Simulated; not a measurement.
# O3I2Bi2Ba2, PBE: a self-consistent calculation at fixed positions

Program: an electronic-structure code (development build), plane waves with its own PAW datasets. The cell is a crystal's, with a point defect. It was generated, and needn't be a real material.

## Input

Lengths are in Å, energies in eV and positions fractional. Keys for the starting density, mixing and convergence are left out.

```yaml
crystal:
  lattice:
    - [6.317804, 0.035186, 0.148214]
    - [3.11812, -6.936511, -0.011902]
    - [-0.142627, -0.071411, -5.880754]
  atoms:
    - { symbol: O, position: [0.246063, 0.994973, 0.950986] }
    - { symbol: O, position: [0.766171, 0.018572, 0.495859] }
    - { symbol: O, position: [0.717502, 0.991237, 0.994751] }
    - { symbol: I, position: [0.758114, 0.498424, 0.802088] }
    - { symbol: I, position: [0.273118, 0.504515, 0.236795] }
    - { symbol: Bi, position: [0.103652, 0.84166, 0.700442] }
    - { symbol: Bi, position: [0.948245, 0.134338, 0.30023] }
    - { symbol: Ba, position: [0.352686, 0.223045, 0.757229] }
    - { symbol: Ba, position: [0.621999, 0.811431, 0.235868] }
kpoints:
  mp_grid: { grid: [3, 3, 3], shift: [0.5, 0.0, 0.0] }
magnetization:
  spin_polarized: false
scf:
  occupations: { method: gaussian, width: 0.0401 }
  lower_state_search: "off"
hamiltonian:
  pseudopotentials: { kind: paw }
  xc: pbe
total_charge: -1
basis:
  ecutwfc: 420
```

## Result

- Free energy: -53416.6767 eV per cell, -5935.1863 eV per atom (its zero depends on the PAW datasets)
- Energy extrapolated to zero smearing: -53416.6732 eV per cell
- Valence electrons: 103
- k-points at the start of the run: 14
- Spin: not polarised

Electrons near each atom are the smooth valence density's integral over a sphere (radii in Å: O 0.95, I 1.40, Bi 1.40, Ba 1.40). The spheres may overlap, only waves up to 11 Å⁻¹ are summed, and the values aren't ionic charges.

| Atom | Electrons |
|---|---|
| O 1 | 5.59 |
| O 2 | 5.66 |
| O 3 | 5.58 |
| I 4 | 15.17 |
| I 5 | 15.17 |
| Bi 6 | 12.73 |
| Bi 7 | 12.83 |
| Ba 8 | 7.45 |
| Ba 9 | 7.54 |

Long-wave Fourier components of the smooth valence density, as its integral over the cell times exp(-iG·r), in electrons:

| h k l | d, Å | Re | Im |
|---|---|---|---|
| 0 1 0 | 6.952 | 6.88 | 0.82 |
| 0 0 1 | 5.875 | 4.86 | 1.02 |
| 1 0 0 | 5.771 | 10.1 | 1.51 |
| 1 1 0 | 5.725 | 11.2 | 3.48 |
| 0 1 1 | 4.541 | -8.50 | 0.92 |
| 0 1 -1 | 4.435 | 0.83 | 1.18 |
| 1 0 -1 | 4.231 | -1.80 | -2.42 |
| 1 1 -1 | 4.170 | -21.9 | -5.59 |
| 1 1 1 | 4.034 | 4.54 | -9.31 |
| 1 0 1 | 4.011 | -13.3 | 0.67 |
| 1 -1 0 | 3.755 | 7.92 | 5.26 |
| 1 2 0 | 3.717 | 4.26 | 4.42 |
| 0 2 0 | 3.476 | 25.4 | 0.24 |
| 1 -1 -1 | 3.235 | -45.7 | -2.22 |

This state isn't known to be the ground state.
